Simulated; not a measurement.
# Mn2Si2Np, PBE: a self-consistent calculation at fixed positions

Program: an electronic-structure code (development build), plane waves with its own PAW datasets. The cell matches entry 1538024 of the Crystallography Open Database, at 1.014 times its volume per atom.

## Input

Lengths are in Å, energies in eV and positions fractional. Keys for the starting density, mixing and convergence are left out.

```yaml
crystal:
  lattice:
    - [0.0, 3.913585, 0.0]
    - [3.913585, 0.0, 0.0]
    - [1.956792, 1.956792, -4.791755]
  atoms:
    - { symbol: Mn, position: [0.75, 0.25, 0.5] }
    - { symbol: Mn, position: [0.25, 0.75, 0.5] }
    - { symbol: Si, position: [0.375, 0.375, 0.25] }
    - { symbol: Si, position: [0.625, 0.625, 0.75] }
    - { symbol: Np, position: [0.0, 0.0, 0.0] }
kpoints:
  mp_grid: { grid: [5, 5, 4], shift: [0.0, 0.0, 0.5] }
magnetization:
  spin_polarized: false
scf:
  occupations: { method: cold, width: 0.0234 }
  lower_state_search: "off"
hamiltonian:
  pseudopotentials: { kind: paw }
  xc: pbe
basis:
  ecutwfc: 420
```

## Result

- Free energy: -23634.9292 eV per cell, -4726.9858 eV per atom (its zero depends on the PAW datasets)
- Energy extrapolated to zero smearing: -23634.9296 eV per cell
- Valence electrons: 53
- k-points at the start of the run: 30
- Spin: not polarised

Electrons near each atom are the smooth valence density's integral over a sphere (radii in Å: Mn 1.40, Si 1.40, Np 1.40). The spheres may overlap, only waves up to 11 Å⁻¹ are summed, and the values aren't ionic charges.

| Atom | Electrons |
|---|---|
| Mn 1 | 15.13 |
| Mn 2 | 15.13 |
| Si 3 | 4.08 |
| Si 4 | 4.08 |
| Np 5 | 12.06 |

Long-wave Fourier components of the smooth valence density, as the integral over the cell of the density times exp(-iG·r), in electrons:

| h k l | d, Å | Re | Im |
|---|---|---|---|
| 0 0 1 | 4.792 | -15.3 | 0.00 |
| 0 1 0 | 3.623 | 5.81 | 0.00 |
| 0 1 1 | 3.623 | 5.81 | 0.00 |
| 1 0 1 | 3.623 | 5.81 | 0.00 |
| 1 0 0 | 3.623 | 5.81 | 0.00 |
| 1 -1 0 | 2.767 | -12.5 | 0.00 |
| 1 1 1 | 2.767 | -12.5 | 0.00 |
| 0 1 2 | 2.475 | 5.39 | 0.00 |
| 1 0 2 | 2.475 | 5.39 | 0.00 |
| 0 1 -1 | 2.475 | 5.39 | 0.00 |
| 1 0 -1 | 2.475 | 5.39 | 0.00 |
| 1 -1 1 | 2.396 | 21.9 | 0.00 |
| 1 1 2 | 2.396 | 21.9 | 0.00 |
| 1 -1 -1 | 2.396 | 21.9 | 0.00 |

This state isn't known to be the ground state. Spin polarisation was switched off, and a magnetic state may lie much lower.
